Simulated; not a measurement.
# Ba2O6MnW, r2SCAN with spin-orbit coupling: a self-consistent calculation at fixed positions

Program: an electronic-structure code (development build), plane waves with its own PAW datasets. The cell is strained, with displaced atoms. It was generated, and needn't be a real material.

## Input

Lengths are in Å, energies in eV and positions fractional. Keys for the starting density, mixing and convergence are left out.

```yaml
crystal:
  lattice:
    - [0.037048, 4.004551, 4.000403]
    - [4.198091, -0.092642, 4.130093]
    - [4.239307, 4.175457, -0.133859]
  atoms:
    - { symbol: Ba, position: [0.240754, 0.213975, 0.266706] }
    - { symbol: Ba, position: [0.686474, 0.792153, 0.762605] }
    - { symbol: O, position: [0.726116, 0.241585, 0.24362] }
    - { symbol: O, position: [0.208085, 0.733438, 0.271173] }
    - { symbol: O, position: [0.248479, 0.719256, 0.70871] }
    - { symbol: O, position: [0.732748, 0.273297, 0.748025] }
    - { symbol: O, position: [0.20096, 0.238533, 0.754979] }
    - { symbol: O, position: [0.764964, 0.736415, 0.256311] }
    - { symbol: Mn, position: [0.064219, 0.964689, 0.961741] }
    - { symbol: W, position: [0.537125, 0.516594, 0.448225] }
kpoints:
  mp_grid: { grid: [4, 4, 4], shift: [0.5, 0.5, 0.5] }
magnetization:
  noncollinear: true
  spin_orbit: true
scf:
  occupations: { method: fermi_dirac }
hamiltonian:
  pseudopotentials: { kind: paw_fr }
  xc: r2scan
basis:
  ecutwfc: 500
```

## Result

- Free energy: -29595.3689 eV per cell, -2959.5369 eV per atom (its zero depends on the PAW datasets)
- Energy extrapolated to zero smearing: -29595.2589 eV per cell
- Valence electrons: 85
- k-points at the start of the run: 32
- Spin: spinor wavefunctions, with every site's spin moment under 0.01 μB

Electrons near each atom are the smooth valence density's integral over a sphere (radii in Å: Ba 1.40, O 0.95, Mn 1.40, W 1.40). The spheres may overlap, only waves up to 11 Å⁻¹ are summed, and the values aren't ionic charges.

| Atom | Electrons |
|---|---|
| Ba 1 | 7.37 |
| Ba 2 | 7.39 |
| O 3 | 5.64 |
| O 4 | 5.67 |
| O 5 | 5.70 |
| O 6 | 5.62 |
| O 7 | 5.69 |
| O 8 | 5.74 |
| Mn 9 | 14.99 |
| W 10 | 12.73 |

Long-wave Fourier components of the smooth valence density, as the integral over the cell of the density times exp(-iG·r), in electrons:

| h k l | d, Å | Re | Im |
|---|---|---|---|
| 0 0 1 | 4.932 | 0.27 | -0.29 |
| 0 1 0 | 4.868 | 2.92 | 3.63 |
| 1 1 1 | 4.722 | 4.01 | 0.73 |
| 1 0 0 | 4.666 | 1.82 | -2.78 |
| 0 1 1 | 4.200 | 20.4 | 5.48 |
| 1 0 1 | 4.130 | 20.6 | -0.76 |
| 1 1 0 | 4.126 | 20.5 | -5.69 |
| 0 1 -1 | 3.016 | 14.7 | -4.36 |
| 1 1 2 | 2.972 | 15.3 | 1.74 |
| 1 0 -1 | 2.943 | 11.3 | -6.35 |
| 1 2 1 | 2.943 | 15.3 | -2.72 |
| 1 -1 0 | 2.917 | 11.9 | -6.63 |
| 2 1 1 | 2.830 | 13.5 | -3.89 |
| 0 1 2 | 2.553 | 2.94 | 4.16 |

A later search on this cell and these settings reached a state 246 meV per atom lower, so the state above isn't the ground state.
